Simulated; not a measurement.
# Al2Br2, PBE: a self-consistent calculation at fixed positions

Program: an electronic-structure code (development build), plane waves with its own PAW datasets. The cell is a known structure type with other elements put in, at an estimated volume. It was generated, and needn't be a real material.

## Input

Lengths are in Å, energies in eV and positions fractional. Keys for the starting density, mixing and convergence are left out.

```yaml
crystal:
  lattice:
    - [4.634965, 0.0, 0.0]
    - [0.0, 4.634965, 0.0]
    - [0.0, 0.0, 4.688884]
  atoms:
    - { symbol: Al, position: [0.0, 0.5, 0.5] }
    - { symbol: Al, position: [0.5, 0.0, 0.5] }
    - { symbol: Br, position: [0.0, 0.0, 0.0] }
    - { symbol: Br, position: [0.5, 0.5, 0.0] }
kpoints:
  mp_grid: { grid: [4, 4, 4], shift: [0.5, 0.5, 0.5] }
magnetization:
  spin_polarized: false
scf:
  occupations: { method: methfessel_paxton, width: 0.0177 }
  lower_state_search: "off"
hamiltonian:
  pseudopotentials: { kind: paw }
  xc: pbe
basis:
  ecutwfc: 420
```

## Result

- Free energy: -6641.0659 eV per cell, -1660.2665 eV per atom (its zero depends on the PAW datasets)
- Energy extrapolated to zero smearing: -6641.0659 eV per cell
- Valence electrons: 20
- k-points at the start of the run: 6
- Spin: not polarised

Electrons near each atom are the smooth valence density's integral over a sphere (radii in Å: Al 1.40, Br 1.40). The spheres may overlap, only waves up to 11 Å⁻¹ are summed, and the values aren't ionic charges.

| Atom | Electrons |
|---|---|
| Al 1 | 1.54 |
| Al 2 | 1.54 |
| Br 3 | 6.04 |
| Br 4 | 6.04 |

Long-wave Fourier components of the smooth valence density, as the integral over the cell of the density times exp(-iG·r), in electrons:

| h k l | d, Å | Re | Im |
|---|---|---|---|
| 0 0 1 | 4.689 | 7.12 | 0.00 |
| 1 1 0 | 3.277 | 5.50 | 0.00 |
| 1 -1 0 | 3.277 | 5.50 | 0.00 |
| 1 1 1 | 2.686 | 4.97 | 0.00 |
| 1 1 -1 | 2.686 | 4.97 | 0.00 |
| 1 -1 1 | 2.686 | 4.97 | 0.00 |
| 1 -1 -1 | 2.686 | 4.97 | 0.00 |
| 0 0 2 | 2.344 | 3.27 | 0.00 |
| 0 2 0 | 2.317 | 2.92 | 0.00 |
| 2 0 0 | 2.317 | 2.92 | 0.00 |
| 0 2 1 | 2.078 | 1.92 | 0.00 |
| 0 2 -1 | 2.078 | 1.92 | 0.00 |
| 2 0 1 | 2.078 | 1.92 | 0.00 |
| 2 0 -1 | 2.078 | 1.92 | 0.00 |

This state isn't known to be the ground state.
